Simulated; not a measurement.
# CoBr2O2H4, PBE +U: a self-consistent calculation at fixed positions

Program: an electronic-structure code (development build), plane waves with its own PAW datasets. The cell is a known structure type with other elements put in, then strained and with its atoms displaced. It was generated, and needn't be a real material.

## Input

Lengths are in Å, energies in eV and positions fractional. Keys for the starting density, mixing and convergence are left out.

```yaml
crystal:
  lattice:
    - [3.823827, 4.50794, 0.012403]
    - [3.819068, -4.503904, -0.004228]
    - [0.495858, -0.00665, -3.749906]
  atoms:
    - { symbol: Co, position: [0.000452, 0.001651, 0.999037] }
    - { symbol: Br, position: [0.238438, 0.236861, 0.431932] }
    - { symbol: Br, position: [0.759668, 0.765745, 0.558261] }
    - { symbol: O, position: [0.236502, 0.756545, 0.995614] }
    - { symbol: O, position: [0.760669, 0.2379, 0.000568] }
    - { symbol: H, position: [0.397363, 0.781607, 0.860999] }
    - { symbol: H, position: [0.219382, 0.600667, 0.14447] }
    - { symbol: H, position: [0.596658, 0.216034, 0.141995] }
    - { symbol: H, position: [0.779951, 0.400916, 0.852315] }
kpoints:
  mp_grid: { grid: [3, 3, 5], shift: [0.0, 0.5, 0.0] }
magnetization:
  spin_polarized: false
scf:
  occupations: { method: fermi_dirac, width: 0.0588 }
  lower_state_search: "off"
hamiltonian:
  pseudopotentials: { kind: paw }
  xc: pbe
  hubbard: { projectors: atomic, sites: [{ species: Co, l: d, u_eff: 4.51 }] }
basis:
  ecutwfc: 420
```

## Result

- Free energy: -11889.4192 eV per cell, -1321.0466 eV per atom (its zero depends on the PAW datasets)
- Energy extrapolated to zero smearing: -11889.3966 eV per cell
- Valence electrons: 47
- k-points at the start of the run: 23
- Spin: not polarised

Electrons near each atom are the smooth valence density's integral over a sphere (radii in Å: Co 1.39, Br 1.40, O 0.95, H 0.66). The spheres may overlap, only waves up to 11 Å⁻¹ are summed, and the values aren't ionic charges.

| Atom | Electrons |
|---|---|
| Co 1 | 16.18 |
| Br 2 | 6.07 |
| Br 3 | 6.07 |
| O 4 | 5.90 |
| O 5 | 5.86 |
| H 6 | 0.91 |
| H 7 | 0.91 |
| H 8 | 0.85 |
| H 9 | 0.84 |

Eigenvalues of the Hubbard occupation matrices (for one spin):

- Co 1 3d: 0.21 0.73 0.99 0.99 1.00

Long-wave Fourier components of the smooth valence density, as its integral over the cell times exp(-iG·r), in electrons:

| h k l | d, Å | Re | Im |
|---|---|---|---|
| 1 0 0 | 5.804 | 16.0 | -0.05 |
| 0 1 0 | 5.796 | 16.1 | -0.14 |
| 1 -1 0 | 4.506 | 11.4 | 0.31 |
| 1 1 0 | 3.789 | 16.9 | 0.12 |
| 0 0 1 | 3.750 | 17.8 | -0.02 |
| 0 1 1 | 3.306 | 9.58 | -0.11 |
| 1 0 1 | 3.300 | 10.1 | -0.07 |
| 1 0 -1 | 3.019 | 14.9 | -0.20 |
| 0 1 -1 | 3.012 | 14.8 | -0.24 |
| 2 0 0 | 2.902 | -2.32 | -0.28 |
| 0 2 0 | 2.898 | -2.28 | -0.50 |
| 1 -1 -1 | 2.888 | -2.10 | 0.29 |
| 1 -1 1 | 2.877 | -2.10 | -0.08 |
| 1 1 1 | 2.858 | 26.8 | 0.39 |

This state isn't known to be the ground state.
